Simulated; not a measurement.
# ZrSe, PBE: a self-consistent calculation at fixed positions

Program: an electronic-structure code (development build), plane waves with its own PAW datasets. The cell is a known structure type with other elements put in, then strained and with its atoms displaced. It was generated, and needn't be a real material.

## Input

Lengths are in Å, energies in eV and positions fractional. Keys for the starting density, mixing and convergence are left out.

```yaml
crystal:
  lattice:
    - [-0.000139, 2.789797, 2.700461]
    - [2.791693, -0.02877, 2.729092]
    - [2.739487, 2.766223, 0.023435]
  atoms:
    - { symbol: Zr, position: [0.976994, 0.019198, 0.996349] }
    - { symbol: Se, position: [0.255581, 0.257215, 0.268685] }
kpoints:
  mp_grid: { grid: [6, 6, 6], shift: [0.0, 0.5, 0.5] }
magnetization:
  spin_polarized: false
scf:
  occupations: { method: fermi_dirac }
  lower_state_search: "off"
hamiltonian:
  pseudopotentials: { kind: paw }
  xc: pbe
basis:
  ecutwfc: 420
```

## Result

- Free energy: -9652.6919 eV per cell, -4826.3460 eV per atom (its zero depends on the PAW datasets)
- Energy extrapolated to zero smearing: -9652.6657 eV per cell
- Valence electrons: 28
- k-points at the start of the run: 108
- Spin: not polarised

Electrons near each atom are the smooth valence density's integral over a sphere (radii in Å: Zr 1.40, Se 1.40). The spheres may overlap, only waves up to 11 Å⁻¹ are summed, and the values aren't ionic charges.

| Atom | Electrons |
|---|---|
| Zr 1 | 10.64 |
| Se 2 | 15.83 |

Long-wave Fourier components of the smooth valence density, as its integral over the cell times exp(-iG·r), in electrons:

| h k l | d, Å | Re | Im |
|---|---|---|---|
| 0 1 0 | 3.221 | 5.91 | -12.2 |
| 1 1 1 | 3.177 | 8.60 | 11.4 |
| 1 0 0 | 3.176 | 5.90 | -10.4 |
| 0 0 1 | 3.141 | 4.97 | -11.0 |
| 1 0 1 | 2.792 | -4.91 | 2.53 |
| 0 1 1 | 2.765 | -4.85 | 1.16 |
| 1 1 0 | 2.703 | -4.91 | 0.95 |
| 1 -1 0 | 1.983 | 10.7 | 0.88 |
| 1 2 1 | 1.951 | 10.5 | -2.07 |
| 1 1 2 | 1.946 | 10.2 | -2.16 |
| 0 1 -1 | 1.944 | 10.5 | 0.14 |
| 2 1 1 | 1.940 | 10.3 | -1.19 |
| 1 0 -1 | 1.915 | 10.3 | 0.96 |
| 1 -1 1 | 1.690 | 1.27 | -5.79 |

This state isn't known to be the ground state.
